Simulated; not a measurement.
# Ga3LaPd2, PBE0: a self-consistent calculation at fixed positions

Program: an electronic-structure code (development build), plane waves with its own PAW datasets. The cell is strained, with displaced atoms. It was generated, and needn't be a real material.

## Input

Lengths are in Å, energies in eV and positions fractional. Keys for the starting density, mixing and convergence are left out.

```yaml
crystal:
  lattice:
    - [5.46967, 0.019882, -0.02895]
    - [-2.717617, 4.750496, 0.012459]
    - [-0.022738, -0.001828, 4.406044]
  atoms:
    - { symbol: Ga, position: [0.583222, 0.023321, 0.486009] }
    - { symbol: Ga, position: [0.469768, 0.472282, 0.454994] }
    - { symbol: Ga, position: [0.969235, 0.50141, 0.524096] }
    - { symbol: La, position: [0.983996, 0.026473, 0.018023] }
    - { symbol: Pd, position: [0.385811, 0.646463, 0.02222] }
    - { symbol: Pd, position: [0.667221, 0.311133, 0.053176] }
kpoints:
  mp_grid: { grid: [2, 2, 3], shift: [0, 0, 0] }
magnetization:
  spin_polarized: false
scf:
  occupations: { method: fermi_dirac }
hamiltonian:
  pseudopotentials: { kind: paw }
  xc: pbe0
basis:
  ecutwfc: 420
```

## Result

The hybrid ran on the mesh above. Its free energy and density were then corrected to a 4×4×4 mesh, by adding the change that a PBE run showed between the two meshes.

- Free energy: -31557.1096 eV per cell, -5259.5183 eV per atom (its zero depends on the PAW datasets)
- Valence electrons: 86
- k-points at the start of the run: 8
- Spin: not polarised

Electrons near each atom are the smooth valence density's integral over a sphere (radii in Å: Ga 1.40, La 1.40, Pd 1.40). The spheres may overlap, only waves up to 11 Å⁻¹ are summed, and the values aren't ionic charges.

| Atom | Electrons |
|---|---|
| Ga 1 | 12.26 |
| Ga 2 | 12.33 |
| Ga 3 | 12.10 |
| La 4 | 8.21 |
| Pd 5 | 17.46 |
| Pd 6 | 17.56 |

Long-wave Fourier components of the smooth valence density, as its integral over the cell times exp(-iG·r), in electrons:

| h k l | d, Å | Re | Im |
|---|---|---|---|
| 0 1 0 | 4.760 | -18.8 | -6.57 |
| 1 0 0 | 4.757 | -21.4 | 9.44 |
| 1 -1 0 | 4.728 | -13.6 | 7.08 |
| 0 0 1 | 4.406 | 3.14 | -9.91 |
| 1 0 -1 | 3.248 | -4.88 | -9.83 |
| 1 -1 -1 | 3.237 | 5.74 | 3.60 |
| 0 1 -1 | 3.235 | 4.60 | -1.39 |
| 0 1 1 | 3.232 | -1.57 | 3.49 |
| 1 0 1 | 3.217 | -0.70 | 5.28 |
| 1 -1 1 | 3.209 | 4.31 | 1.38 |
| 1 1 0 | 2.754 | 17.5 | 5.95 |
| 1 -2 0 | 2.736 | 13.8 | -2.48 |
| 2 -1 0 | 2.735 | 10.3 | -19.9 |
| 0 2 0 | 2.380 | 15.8 | -3.06 |

This state isn't known to be the ground state.
